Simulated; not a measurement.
# Ca2Ti2N4, LDA +U: a self-consistent calculation at fixed positions

Program: an electronic-structure code (development build), plane waves with its own PAW datasets. The cell is strained, with displaced atoms. It was generated, and needn't be a real material.

## Input

Lengths are in Å, energies in eV and positions fractional. Keys for the starting density, mixing and convergence are left out.

```yaml
crystal:
  lattice:
    - [4.047925, -0.010082, -0.057993]
    - [-0.009255, 3.670568, 0.006816]
    - [-0.111124, 0.014228, 7.532848]
  atoms:
    - { symbol: Ca, position: [0.061275, 0.011278, 0.857535] }
    - { symbol: Ca, position: [0.580754, 0.505045, 0.147303] }
    - { symbol: Ti, position: [0.080514, 0.967628, 0.41716] }
    - { symbol: Ti, position: [0.586003, 0.484166, 0.589709] }
    - { symbol: "N", position: [0.596335, 0.002634, 0.487948] }
    - { symbol: "N", position: [0.054729, 0.504219, 0.511548] }
    - { symbol: "N", position: [0.129116, 0.993881, 0.168298] }
    - { symbol: "N", position: [0.610945, 0.523714, 0.836248] }
kpoints:
  mp_grid: { grid: [5, 5, 3], shift: [0.0, 0.0, 0.0] }
magnetization:
  spin_polarized: true
scf:
  occupations: { method: tetrahedron }
hamiltonian:
  pseudopotentials: { kind: paw }
  xc: lda
  hubbard:
    projectors: all-electron-ortho-atomic
    sites:
      - { species: Ti, l: d, u_eff: 6.05 }
      - { species: "N", l: p, u_eff: 0.0 }
    v: [{ species: [Ti, "N"], l: [d, p], v: 1.01, r_cut: 2.214 }]
basis:
  ecutwfc: 420
```

## Result

- Free energy: -9944.3284 eV per cell, -1243.0411 eV per atom (its zero depends on the PAW datasets)
- Valence electrons: 64
- k-points at the start of the run: 38
- Spin: collinear, with every site's spin moment under 0.01 μB

Electrons near each atom are the smooth valence density's integral over a sphere (radii in Å: Ca 1.40, Ti 1.40, N 1.02). The spheres may overlap, only waves up to 11 Å⁻¹ are summed, and the values aren't ionic charges.

| Atom | Electrons |
|---|---|
| Ca 1 | 8.51 |
| Ca 2 | 8.51 |
| Ti 3 | 11.91 |
| Ti 4 | 11.86 |
| N 5 | 5.02 |
| N 6 | 5.05 |
| N 7 | 4.78 |
| N 8 | 4.81 |

Long-wave Fourier components of the smooth valence density, as its integral over the cell times exp(-iG·r), in electrons:

| h k l | d, Å | Re | Im |
|---|---|---|---|
| 0 0 1 | 7.530 | -12.3 | 0.14 |
| 1 0 0 | 4.047 | 0.70 | 1.66 |
| 0 0 2 | 3.765 | 8.54 | -0.10 |
| 0 1 0 | 3.671 | -0.10 | 1.42 |
| 1 0 -1 | 3.608 | 3.74 | 1.92 |
| 1 0 1 | 3.522 | -4.95 | -3.45 |
| 0 1 1 | 3.304 | 1.29 | -5.94 |
| 0 1 -1 | 3.295 | -1.29 | 4.86 |
| 1 0 -2 | 2.797 | -4.95 | -14.0 |
| 1 -1 0 | 2.725 | 19.0 | -13.6 |
| 1 0 2 | 2.717 | 7.07 | 14.8 |
| 1 1 0 | 2.712 | 20.1 | -11.3 |
| 0 1 2 | 2.633 | -0.87 | 16.8 |
| 0 1 -2 | 2.623 | 2.01 | -16.3 |

This state isn't known to be the ground state.
